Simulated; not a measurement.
# Ba2I2F12, revPBE: a self-consistent calculation at fixed positions

Program: an electronic-structure code (development build), plane waves with its own PAW datasets. The cell is a known structure type with other elements put in, at an estimated volume, with no exact symmetry. It was generated, and needn't be a real material.

## Input

Lengths are in Å, energies in eV and positions fractional. Keys for the starting density, mixing and convergence are left out.

```yaml
crystal:
  lattice:
    - [4.10879573, 6.15220981, 0.01155794]
    - [4.05467097, -6.11572368, -0.01598677]
    - [0.00315235, -0.01321485, -5.77148281]
  atoms:
    - { symbol: Ba, position: [0.26005, 0.751487, 0.556824] }
    - { symbol: Ba, position: [0.753344, 0.256169, 0.445259] }
    - { symbol: I, position: [0.254984, 0.254827, 0.005612] }
    - { symbol: I, position: [0.746473, 0.7593, 0.00507] }
    - { symbol: F, position: [0.433937, 0.568577, 0.832863] }
    - { symbol: F, position: [0.065373, 0.918271, 0.834556] }
    - { symbol: F, position: [0.567546, 0.422775, 0.149022] }
    - { symbol: F, position: [0.931679, 0.066117, 0.149321] }
    - { symbol: F, position: [0.676932, 0.939192, 0.741528] }
    - { symbol: F, position: [0.835035, 0.568286, 0.73844] }
    - { symbol: F, position: [0.9347, 0.683052, 0.255314] }
    - { symbol: F, position: [0.573925, 0.825862, 0.247023] }
    - { symbol: F, position: [0.319634, 0.065627, 0.259255] }
    - { symbol: F, position: [0.163328, 0.423797, 0.248552] }
    - { symbol: F, position: [0.070331, 0.314039, 0.742896] }
    - { symbol: F, position: [0.436432, 0.168188, 0.744903] }
kpoints:
  mp_grid: { grid: [3, 3, 3], shift: [0.0, 0.5, 0.5] }
magnetization:
  spin_polarized: false
scf:
  occupations: { method: gaussian, width: 0.2562 }
  lower_state_search: "off"
hamiltonian:
  pseudopotentials: { kind: paw }
  xc: revpbe
total_charge: -2
basis:
  ecutwfc: 420
```

## Result

- Free energy: -36658.2996 eV per cell, -2291.1437 eV per atom (its zero depends on the PAW datasets)
- Energy extrapolated to zero smearing: -36658.1307 eV per cell
- Valence electrons: 140
- k-points at the start of the run: 14
- Spin: not polarised

Electrons near each atom are the smooth valence density's integral over a sphere (radii in Å: Ba 1.40, I 1.40, F 0.96). The spheres may overlap, only waves up to 11 Å⁻¹ are summed, and the values aren't ionic charges.

| Atom | Electrons |
|---|---|
| Ba 1 | 7.34 |
| Ba 2 | 7.34 |
| I 3 | 14.92 |
| I 4 | 14.93 |
| F 5 | 6.69 |
| F 6 | 6.68 |
| F 7 | 6.69 |
| F 8 | 6.69 |
| F 9 | 6.70 |
| F 10 | 6.68 |
| F 11 | 6.69 |
| F 12 | 6.72 |
| F 13 | 6.70 |
| F 14 | 6.70 |
| F 15 | 6.69 |
| F 16 | 6.69 |

Long-wave Fourier components of the smooth valence density, as its integral over the cell times exp(-iG·r), in electrons:

| h k l | d, Å | Re | Im |
|---|---|---|---|
| 1 0 0 | 6.824 | 0.08 | 0.38 |
| 0 1 0 | 6.768 | 1.47 | -0.19 |
| 1 -1 0 | 6.134 | 29.0 | 0.68 |
| 0 0 1 | 5.771 | 27.9 | 0.04 |
| 1 0 -1 | 4.410 | -1.38 | 0.92 |
| 1 0 1 | 4.403 | 0.01 | -0.40 |
| 0 1 1 | 4.399 | -0.64 | -0.24 |
| 0 1 -1 | 4.384 | 1.43 | -0.20 |
| 1 -1 -1 | 4.213 | 43.9 | 2.60 |
| 1 -1 1 | 4.194 | 43.6 | -0.16 |
| 1 1 0 | 4.082 | -27.9 | 1.42 |
| 2 -1 0 | 3.669 | -1.05 | -0.48 |
| 1 -2 0 | 3.643 | 0.36 | 0.06 |
| 2 0 0 | 3.412 | -12.1 | 0.06 |

This state isn't known to be the ground state.
